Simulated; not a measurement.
# Rb2Li2Cr2O8, r2SCAN: a self-consistent calculation at fixed positions

Program: an electronic-structure code (development build), plane waves with its own PAW datasets. The cell matches entry 2100905 of the Crystallography Open Database, at 1.002 times its volume per atom.

## Input

Lengths are in Å, energies in eV and positions fractional. Keys for the starting density, mixing and convergence are left out.

```yaml
crystal:
  lattice:
    - [5.455817, 0.0, 0.0]
    - [-2.727908, 4.724879, 0.0]
    - [0.0, 0.0, 9.155727]
  atoms:
    - { symbol: Rb, position: [0.0, 0.0, 0.0] }
    - { symbol: Rb, position: [0.0, 0.0, 0.5] }
    - { symbol: Li, position: [0.3333, 0.6667, 0.18] }
    - { symbol: Li, position: [0.6667, 0.3333, 0.68] }
    - { symbol: Cr, position: [0.3333, 0.6667, 0.7925] }
    - { symbol: Cr, position: [0.6667, 0.3333, 0.2925] }
    - { symbol: O, position: [0.3333, 0.6667, 0.9678] }
    - { symbol: O, position: [0.6667, 0.3333, 0.4678] }
    - { symbol: O, position: [0.3973, 0.3613, 0.2337] }
    - { symbol: O, position: [0.6387, 0.036, 0.2337] }
    - { symbol: O, position: [0.964, 0.6027, 0.2337] }
    - { symbol: O, position: [0.3613, 0.3973, 0.7337] }
    - { symbol: O, position: [0.036, 0.6387, 0.7337] }
    - { symbol: O, position: [0.6027, 0.964, 0.7337] }
kpoints:
  mp_grid: { grid: [4, 4, 2], shift: [0.0, 0.0, 0.5] }
magnetization:
  spin_polarized: false
scf:
  occupations: { method: fermi_dirac, width: 0.0576 }
  lower_state_search: "off"
hamiltonian:
  pseudopotentials: { kind: paw }
  xc: r2scan
basis:
  ecutwfc: 500
```

## Result

- Free energy: -18289.6532 eV per cell, -1306.4038 eV per atom (its zero depends on the PAW datasets)
- Energy extrapolated to zero smearing: -18289.6532 eV per cell
- Valence electrons: 100
- k-points at the start of the run: 10
- Spin: not polarised

Electrons near each atom are the smooth valence density's integral over a sphere (radii in Å: Rb 1.40, Li 1.40, Cr 1.40, O 0.95). The spheres may overlap, only waves up to 11 Å⁻¹ are summed, and the values aren't ionic charges.

| Atom | Electrons |
|---|---|
| Rb 1 | 7.45 |
| Rb 2 | 7.45 |
| Li 3 | 3.68 |
| Li 4 | 3.68 |
| Cr 5 | 17.08 |
| Cr 6 | 17.08 |
| O 7 | 5.78 |
| O 8 | 5.78 |
| O 9 | 5.73 |
| O 10 | 5.73 |
| O 11 | 5.73 |
| O 12 | 5.73 |
| O 13 | 5.73 |
| O 14 | 5.73 |

Long-wave Fourier components of the smooth valence density, as its integral over the cell times exp(-iG·r), in electrons:

| h k l | d, Å | Re | Im |
|---|---|---|---|
| 0 1 0 | 4.725 | -11.6 | 0.00 |
| 1 0 0 | 4.725 | -11.6 | 0.00 |
| 1 -1 0 | 4.725 | -11.6 | 0.00 |
| 0 0 2 | 4.578 | -31.8 | 5.55 |
| 0 1 1 | 4.199 | -20.6 | 15.1 |
| 0 1 -1 | 4.199 | 20.6 | 15.1 |
| 1 0 1 | 4.199 | 20.6 | -15.1 |
| 1 0 -1 | 4.199 | -20.6 | -15.1 |
| 1 -1 1 | 4.199 | -20.6 | 15.1 |
| 1 -1 -1 | 4.199 | 20.6 | 15.1 |
| 0 1 2 | 3.288 | 18.8 | -4.36 |
| 0 1 -2 | 3.288 | 18.8 | 4.36 |
| 1 0 2 | 3.288 | 18.8 | -4.36 |
| 1 0 -2 | 3.288 | 18.8 | 4.36 |

This state isn't known to be the ground state.
